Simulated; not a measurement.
# Cu2N2, PBE +U: a self-consistent calculation at fixed positions

Program: an electronic-structure code (development build), plane waves with its own PAW datasets. The cell is a known structure type with other elements put in, at an estimated volume. It was generated, and needn't be a real material.

## Input

Lengths are in Å, energies in eV and positions fractional. Keys for the starting density, mixing and convergence are left out.

```yaml
crystal:
  lattice:
    - [4.10304254, 2.05152127, 2.05152127]
    - [2.05152127, 4.10304254, 2.05152127]
    - [2.05152127, 2.05152127, 4.10304254]
  atoms:
    - { symbol: Cu, position: [0.0, 0.0, 0.0], spin: 2.0 }
    - { symbol: Cu, position: [0.5, 0.5, 0.5], spin: 2.0 }
    - { symbol: "N", position: [0.25, 0.25, 0.25] }
    - { symbol: "N", position: [0.75, 0.75, 0.75] }
kpoints:
  mp_grid: { grid: [7, 7, 7], shift: [0.5, 0.5, 0.5] }
magnetization:
  spin_polarized: true
scf:
  occupations: { method: fermi_dirac, width: 0.0101 }
hamiltonian:
  pseudopotentials: { kind: paw }
  xc: pbe
  hubbard:
    projectors: all-electron-ortho-atomic
    sites: [{ species: Cu, l: d, u_eff: 4.51 }]
basis:
  ecutwfc: 420
```

## Result

- Free energy: -14011.6949 eV per cell, -3502.9237 eV per atom (its zero depends on the PAW datasets)
- Energy extrapolated to zero smearing: -14011.6943 eV per cell
- Valence electrons: 48
- k-points at the start of the run: 44
- Spin: collinear
- Total spin moment of the cell: about 0.1 μB

Electrons near each atom are the smooth valence density's integral over a sphere (radii in Å: Cu 1.40, N 1.02). The spheres may overlap, only waves up to 11 Å⁻¹ are summed, and the values aren't ionic charges. The spin moments are the program's own, from other spheres that don't overlap.

| Atom | Electrons | Spin moment, μB |
|---|---|---|
| Cu 1 | 19.29 | 0.01 |
| Cu 2 | 19.29 | 0.01 |
| N 3 | 4.81 | 0.03 |
| N 4 | 4.81 | 0.03 |

Long-wave Fourier components of the smooth valence density, as its integral over the cell times exp(-iG·r), in electrons:

| h k l | d, Å | Re | Im |
|---|---|---|---|
| 0 1 1 | 2.369 | 20.4 | 0.00 |
| 1 0 1 | 2.369 | 20.4 | 0.00 |
| 2 2 2 | 2.369 | 20.4 | 0.00 |
| 1 1 0 | 2.369 | 20.4 | 0.00 |
| 1 2 1 | 2.051 | 27.4 | 0.00 |
| 1 1 2 | 2.051 | 27.4 | 0.00 |
| 2 1 1 | 2.051 | 27.4 | 0.00 |
| 3 3 2 | 1.451 | 18.3 | 0.00 |
| 1 -1 0 | 1.451 | 18.3 | 0.00 |
| 2 3 3 | 1.451 | 18.3 | 0.00 |
| 3 2 3 | 1.451 | 18.3 | 0.00 |
| 0 1 -1 | 1.451 | 18.3 | 0.00 |
| 1 0 -1 | 1.451 | 18.3 | 0.00 |
| 3 4 3 | 1.237 | 12.1 | 0.00 |

This state isn't known to be the ground state.
